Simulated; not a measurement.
# Sr2In4Se4, PBE: a self-consistent calculation at fixed positions

Program: an electronic-structure code (development build), plane waves with its own PAW datasets. The cell is a known structure type with other elements put in, at an estimated volume. It was generated, and needn't be a real material.

## Input

Lengths are in Å, energies in eV and positions fractional. Keys for the starting density, mixing and convergence are left out.

```yaml
crystal:
  lattice:
    - [2.127039, 3.684138, 0.0]
    - [-2.127039, 3.684138, 0.0]
    - [0.0, 0.0, 18.506197]
  atoms:
    - { symbol: Sr, position: [0.0, 0.0, 0.5] }
    - { symbol: Sr, position: [0.0, 0.0, 0.0] }
    - { symbol: In, position: [0.6667, 0.6666, 0.32753] }
    - { symbol: In, position: [0.3334, 0.3333, 0.82753] }
    - { symbol: In, position: [0.6667, 0.6666, 0.17247] }
    - { symbol: In, position: [0.3333, 0.3333, 0.67247] }
    - { symbol: Se, position: [0.3333, 0.3334, 0.39116] }
    - { symbol: Se, position: [0.6666, 0.6667, 0.89116] }
    - { symbol: Se, position: [0.3333, 0.3334, 0.10884] }
    - { symbol: Se, position: [0.6667, 0.6667, 0.60884] }
kpoints:
  mp_grid: { grid: [5, 5, 1], shift: [0.0, 0.0, 0.0] }
magnetization:
  spin_polarized: false
scf:
  occupations: { method: fermi_dirac }
  lower_state_search: "off"
hamiltonian:
  pseudopotentials: { kind: paw }
  xc: pbe
basis:
  ecutwfc: 420
```

## Result

- Free energy: -51362.5260 eV per cell, -5136.2526 eV per atom (its zero depends on the PAW datasets)
- Energy extrapolated to zero smearing: -51362.4154 eV per cell
- Valence electrons: 136
- k-points at the start of the run: 9
- Spin: not polarised

Electrons near each atom are the smooth valence density's integral over a sphere (radii in Å: Sr 1.40, In 1.40, Se 1.40). The spheres may overlap, only waves up to 11 Å⁻¹ are summed, and the values aren't ionic charges.

| Atom | Electrons |
|---|---|
| Sr 1 | 8.05 |
| Sr 2 | 8.05 |
| In 3 | 11.49 |
| In 4 | 11.49 |
| In 5 | 11.49 |
| In 6 | 11.49 |
| Se 7 | 15.11 |
| Se 8 | 15.11 |
| Se 9 | 15.11 |
| Se 10 | 15.11 |

Long-wave Fourier components of the smooth valence density, as its integral over the cell times exp(-iG·r), in electrons:

| h k l | d, Å | Re | Im |
|---|---|---|---|
| 0 0 2 | 9.253 | 2.99 | 0.00 |
| 0 0 4 | 4.627 | -50.5 | 0.00 |
| 0 1 0 | 3.684 | -30.9 | 0.00 |
| 1 0 0 | 3.684 | -30.8 | 0.00 |
| 1 1 0 | 3.684 | -30.8 | 0.00 |
| 0 1 1 | 3.613 | 0.16 | 0.02 |
| 0 1 -1 | 3.613 | -0.16 | -0.02 |
| 1 0 1 | 3.613 | 0.16 | -0.01 |
| 1 0 -1 | 3.613 | -0.17 | 0.01 |
| 1 1 1 | 3.613 | -0.16 | -0.01 |
| 1 1 -1 | 3.613 | 0.17 | 0.01 |
| 0 1 2 | 3.423 | 15.4 | 0.00 |
| 0 1 -2 | 3.423 | 15.4 | 0.00 |
| 1 0 2 | 3.423 | 15.4 | -0.01 |

This state isn't known to be the ground state.
